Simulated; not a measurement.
# TiCaS2, a composed functional: a self-consistent calculation at fixed positions

Program: an electronic-structure code (development build), plane waves with its own PAW datasets. The cell is a known structure type with other elements put in, at an estimated volume. It was generated, and needn't be a real material.

## Input

Lengths are in Å, energies in eV and positions fractional. Keys for the starting density, mixing and convergence are left out.

```yaml
crystal:
  lattice:
    - [0.0, -1.87546905, 3.10192729]
    - [0.93206034, -3.50294652, 0.0]
    - [7.04855314, 0.0, 0.0]
  atoms:
    - { symbol: Ti, position: [0.0, 0.0, 0.0], spin: 1.0 }
    - { symbol: Ca, position: [0.5, 0.0, 0.5] }
    - { symbol: S, position: [0.264, 0.472, 0.792] }
    - { symbol: S, position: [0.736, 0.528, 0.208] }
kpoints:
  mp_grid: { grid: [6, 6, 3], shift: [0, 0, 0] }
magnetization:
  spin_polarized: true
scf:
  occupations: { method: fermi_dirac, width: 0.026 }
hamiltonian:
  pseudopotentials: { kind: paw }
  xc: { preset: r2scan0, exx: 0.196 }
basis:
  ecutwfc: 500
```

## Result

- Free energy: -6143.5751 eV per cell, -1535.8938 eV per atom (its zero depends on the PAW datasets)
- Energy extrapolated to zero smearing: -6143.5751 eV per cell
- Valence electrons: 34
- k-points at the start of the run: 34
- Spin: collinear
- Total spin moment of the cell: about 1.9 μB

Electrons near each atom are the smooth valence density's integral over a sphere (radii in Å: Ti 1.40, Ca 1.40, S 1.32). The spheres may overlap, only waves up to 11 Å⁻¹ are summed, and the values aren't ionic charges. The spin moments are the program's own, from other spheres that don't overlap.

| Atom | Electrons | Spin moment, μB |
|---|---|---|
| Ti 1 | 10.95 | 1.40 |
| Ca 2 | 8.44 | 0.03 |
| S 3 | 5.54 | 0.02 |
| S 4 | 5.54 | 0.02 |

Long-wave Fourier components of the smooth valence density, as its integral over the cell times exp(-iG·r), in electrons:

| h k l | d, Å | Re | Im |
|---|---|---|---|
| 0 0 1 | 6.731 | 4.82 | 0.00 |
| 0 0 2 | 3.365 | 8.36 | 0.00 |
| 0 1 1 | 3.102 | 1.28 | 0.00 |
| 1 1 0 | 3.102 | 1.31 | 0.00 |
| 1 0 0 | 3.102 | 1.29 | 0.00 |
| 0 1 0 | 2.998 | 7.61 | 0.00 |
| 1 0 -1 | 2.998 | 7.61 | 0.00 |
| 1 1 1 | 2.998 | 7.65 | 0.00 |
| 0 1 2 | 2.666 | 15.7 | 0.00 |
| 1 0 1 | 2.666 | 15.7 | 0.00 |
| 1 1 -1 | 2.666 | 15.7 | 0.00 |
| 0 1 -1 | 2.478 | 0.04 | 0.00 |
| 1 0 -2 | 2.478 | 0.03 | 0.00 |
| 1 1 2 | 2.478 | 0.15 | 0.00 |

This state isn't known to be the ground state. A hybrid can settle in a wrong state on a partly filled d or f shell, so these values are doubtful.
